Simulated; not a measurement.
# Li4Dy4B8, r2SCAN: a self-consistent calculation at fixed positions

Program: an electronic-structure code (development build), plane waves with its own PAW datasets. The cell is a known structure type with other elements put in, at an estimated volume. It was generated, and needn't be a real material.

## Input

Lengths are in Å, energies in eV and positions fractional. Keys for the starting density, mixing and convergence are left out.

```yaml
crystal:
  lattice:
    - [6.039368, 0.0, 0.0]
    - [0.0, 5.995639, 0.0]
    - [-2.98853, 0.0, 5.34296]
  atoms:
    - { symbol: Li, position: [0.25, 0.625, 0.0] }
    - { symbol: Li, position: [0.75, 0.125, 0.5] }
    - { symbol: Li, position: [0.75, 0.375, 0.0] }
    - { symbol: Li, position: [0.25, 0.875, 0.5] }
    - { symbol: Dy, position: [0.25, 0.125, 0.0] }
    - { symbol: Dy, position: [0.75, 0.625, 0.5] }
    - { symbol: Dy, position: [0.75, 0.875, 0.0] }
    - { symbol: Dy, position: [0.25, 0.375, 0.5] }
    - { symbol: B, position: [0.0, 0.15, 0.2] }
    - { symbol: B, position: [0.0, 0.65, 0.3] }
    - { symbol: B, position: [0.0, 0.85, 0.8] }
    - { symbol: B, position: [0.0, 0.35, 0.7] }
    - { symbol: B, position: [0.45, 0.1, 0.75] }
    - { symbol: B, position: [0.55, 0.6, 0.75] }
    - { symbol: B, position: [0.55, 0.9, 0.25] }
    - { symbol: B, position: [0.45, 0.4, 0.25] }
kpoints:
  mp_grid: { grid: [4, 3, 4], shift: [0.0, 0.5, 0.5] }
magnetization:
  spin_polarized: false
scf:
  occupations: { method: fermi_dirac }
  lower_state_search: standard
hamiltonian:
  pseudopotentials: { kind: paw }
  xc: r2scan
basis:
  ecutwfc: 500
```

## Result

- Free energy: -44505.0997 eV per cell, -2781.5687 eV per atom (its zero depends on the PAW datasets)
- Energy extrapolated to zero smearing: -44504.6512 eV per cell
- Valence electrons: 116
- k-points at the start of the run: 16
- Spin: not polarised

Electrons near each atom are the smooth valence density's integral over a sphere (radii in Å: Li 1.40, Dy 1.40, B 1.15). The spheres may overlap, only waves up to 11 Å⁻¹ are summed, and the values aren't ionic charges.

| Atom | Electrons |
|---|---|
| Li 1 | 3.48 |
| Li 2 | 3.48 |
| Li 3 | 3.48 |
| Li 4 | 3.48 |
| Dy 5 | 18.72 |
| Dy 6 | 18.72 |
| Dy 7 | 18.72 |
| Dy 8 | 18.72 |
| B 9 | 2.81 |
| B 10 | 2.81 |
| B 11 | 2.81 |
| B 12 | 2.81 |
| B 13 | 2.82 |
| B 14 | 2.82 |
| B 15 | 2.82 |
| B 16 | 2.82 |

Long-wave Fourier components of the smooth valence density, as its integral over the cell times exp(-iG·r), in electrons:

| h k l | d, Å | Re | Im |
|---|---|---|---|
| 1 0 0 | 5.271 | 0.49 | 0.00 |
| 0 1 1 | 3.989 | 37.6 | 0.00 |
| 0 1 -1 | 3.989 | 37.6 | 0.00 |
| 1 1 0 | 3.959 | -37.5 | 0.00 |
| 1 -1 0 | 3.959 | 37.5 | 0.00 |
| 1 1 -1 | 3.947 | -0.56 | 0.00 |
| 1 -1 -1 | 3.947 | -0.56 | 0.00 |
| 1 0 -2 | 3.060 | 0.90 | 0.00 |
| 1 1 1 | 2.737 | 2.10 | 0.00 |
| 1 -1 1 | 2.737 | 2.10 | 0.00 |
| 1 1 -2 | 2.726 | -24.8 | 0.00 |
| 1 -1 -2 | 2.726 | 24.8 | 0.00 |
| 2 1 -1 | 2.697 | -24.5 | 0.00 |
| 2 -1 -1 | 2.697 | -24.5 | 0.00 |

This state isn't known to be the ground state.
